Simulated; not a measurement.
# B2Si5Rh6, r2SCAN: a self-consistent calculation at fixed positions

Program: an electronic-structure code (development build), plane waves with its own PAW datasets. The cell is a known structure type with other elements put in, at an estimated volume. It was generated, and needn't be a real material.

## Input

Lengths are in Å, energies in eV and positions fractional. Keys for the starting density, mixing and convergence are left out.

```yaml
crystal:
  lattice:
    - [2.989478, 5.177924, 0.0]
    - [-2.989478, 5.177924, 0.0]
    - [0.0, 0.0, 5.08887]
  atoms:
    - { symbol: B, position: [0.0, 0.0, 0.5] }
    - { symbol: Si, position: [0.0, 0.5982, 0.0] }
    - { symbol: Si, position: [0.5982, 0.4018, 0.0] }
    - { symbol: Si, position: [0.4018, 0.0, 0.0] }
    - { symbol: B, position: [0.0, 0.0, 0.0] }
    - { symbol: Si, position: [0.3333, 0.3334, 0.5] }
    - { symbol: Si, position: [0.6667, 0.6666, 0.5] }
    - { symbol: Rh, position: [0.2551, 0.7449, 0.2542] }
    - { symbol: Rh, position: [0.7449, 0.0, 0.7458] }
    - { symbol: Rh, position: [0.0, 0.2551, 0.2542] }
    - { symbol: Rh, position: [0.2551, 0.7449, 0.7458] }
    - { symbol: Rh, position: [0.7449, 0.0, 0.2542] }
    - { symbol: Rh, position: [0.0, 0.2551, 0.7458] }
kpoints:
  mp_grid: { grid: [4, 4, 4], shift: [0.0, 0.0, 0.5] }
magnetization:
  spin_polarized: false
scf:
  occupations: { method: fermi_dirac, width: 0.0546 }
  lower_state_search: "off"
hamiltonian:
  pseudopotentials: { kind: paw }
  xc: r2scan
basis:
  ecutwfc: 500
```

## Result

- Free energy: -42003.0057 eV per cell, -3231.0004 eV per atom (its zero depends on the PAW datasets)
- Energy extrapolated to zero smearing: -42002.9720 eV per cell
- Valence electrons: 128
- k-points at the start of the run: 14
- Spin: not polarised

Electrons near each atom are the smooth valence density's integral over a sphere (radii in Å: B 1.15, Si 1.40, Rh 1.40). The spheres may overlap, only waves up to 11 Å⁻¹ are summed, and the values aren't ionic charges.

| Atom | Electrons |
|---|---|
| B 1 | 4.21 |
| Si 2 | 3.79 |
| Si 3 | 3.79 |
| Si 4 | 3.79 |
| B 5 | 4.14 |
| Si 6 | 3.38 |
| Si 7 | 3.38 |
| Rh 8 | 17.23 |
| Rh 9 | 17.23 |
| Rh 10 | 17.23 |
| Rh 11 | 17.23 |
| Rh 12 | 17.23 |
| Rh 13 | 17.23 |

Long-wave Fourier components of the smooth valence density, as its integral over the cell times exp(-iG·r), in electrons:

| h k l | d, Å | Re | Im |
|---|---|---|---|
| 0 1 0 | 5.178 | 27.3 | 0.00 |
| 1 0 0 | 5.178 | 27.3 | 0.00 |
| 1 1 0 | 5.178 | 27.3 | 0.00 |
| 0 0 1 | 5.089 | 0.20 | 0.00 |
| 1 -1 0 | 2.990 | -19.3 | 42.0 |
| 1 2 0 | 2.990 | -19.3 | 42.0 |
| 2 1 0 | 2.990 | -19.3 | -42.0 |
| 0 2 0 | 2.589 | -16.0 | 0.00 |
| 2 0 0 | 2.589 | -16.0 | 0.00 |
| 2 2 0 | 2.589 | -16.0 | 0.00 |
| 1 2 1 | 2.578 | -1.47 | -2.15 |
| 1 2 -1 | 2.578 | -1.47 | -2.15 |
| 1 -1 1 | 2.578 | -1.47 | -2.15 |
| 1 -1 -1 | 2.578 | -1.47 | -2.15 |

This state isn't known to be the ground state.
